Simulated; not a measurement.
# Br2O2Sc2, PBE: a self-consistent calculation at fixed positions

Program: an electronic-structure code (development build), plane waves with its own PAW datasets. The cell is strained, with displaced atoms. It was generated, and needn't be a real material.

## Input

Lengths are in Å, energies in eV and positions fractional. Keys for the starting density, mixing and convergence are left out.

```yaml
crystal:
  lattice:
    - [3.598457, -0.015257, 0.013385]
    - [-0.016992, 4.05718, 0.009054]
    - [0.032797, 0.019921, 8.848904]
  atoms:
    - { symbol: Br, position: [0.277274, 0.241181, 0.163915] }
    - { symbol: Br, position: [0.766601, 0.759712, 0.842923] }
    - { symbol: O, position: [0.742258, 0.75, 0.482999] }
    - { symbol: O, position: [0.279696, 0.23062, 0.539938] }
    - { symbol: Sc, position: [0.746086, 0.243834, 0.395384] }
    - { symbol: Sc, position: [0.233973, 0.801726, 0.603456] }
kpoints:
  mp_grid: { grid: [5, 5, 2], shift: [0.5, 0.0, 0.5] }
magnetization:
  spin_polarized: false
scf:
  occupations: { method: fermi_dirac }
  lower_state_search: "off"
hamiltonian:
  pseudopotentials: { kind: paw }
  xc: pbe
basis:
  ecutwfc: 420
```

## Result

- Free energy: -10983.9651 eV per cell, -1830.6609 eV per atom (its zero depends on the PAW datasets)
- Energy extrapolated to zero smearing: -10983.9651 eV per cell
- Valence electrons: 48
- k-points at the start of the run: 25
- Spin: not polarised

Electrons near each atom are the smooth valence density's integral over a sphere (radii in Å: Br 1.40, O 0.95, Sc 1.40). The spheres may overlap, only waves up to 11 Å⁻¹ are summed, and the values aren't ionic charges.

| Atom | Electrons |
|---|---|
| Br 1 | 6.07 |
| Br 2 | 6.09 |
| O 3 | 5.73 |
| O 4 | 5.77 |
| Sc 5 | 9.65 |
| Sc 6 | 10.13 |

Long-wave Fourier components of the smooth valence density, as the integral over the cell of the density times exp(-iG·r), in electrons:

| h k l | d, Å | Re | Im |
|---|---|---|---|
| 0 0 1 | 8.849 | -20.6 | 0.70 |
| 0 0 2 | 4.424 | 9.99 | -1.21 |
| 0 1 0 | 4.057 | 3.93 | -0.30 |
| 0 1 1 | 3.694 | -16.0 | 1.63 |
| 0 1 -1 | 3.682 | 11.0 | -1.16 |
| 1 0 0 | 3.598 | -0.89 | 0.15 |
| 1 0 1 | 3.342 | 4.68 | 1.15 |
| 1 0 -1 | 3.325 | -3.49 | -1.15 |
| 0 1 2 | 2.997 | 4.65 | -1.19 |
| 0 1 -2 | 2.983 | -2.69 | 2.67 |
| 0 0 3 | 2.950 | -8.48 | 2.13 |
| 1 0 2 | 2.802 | -19.5 | 0.84 |
| 1 0 -2 | 2.781 | 17.9 | 0.38 |
| 1 -1 0 | 2.703 | 1.81 | -4.03 |

This state isn't known to be the ground state.
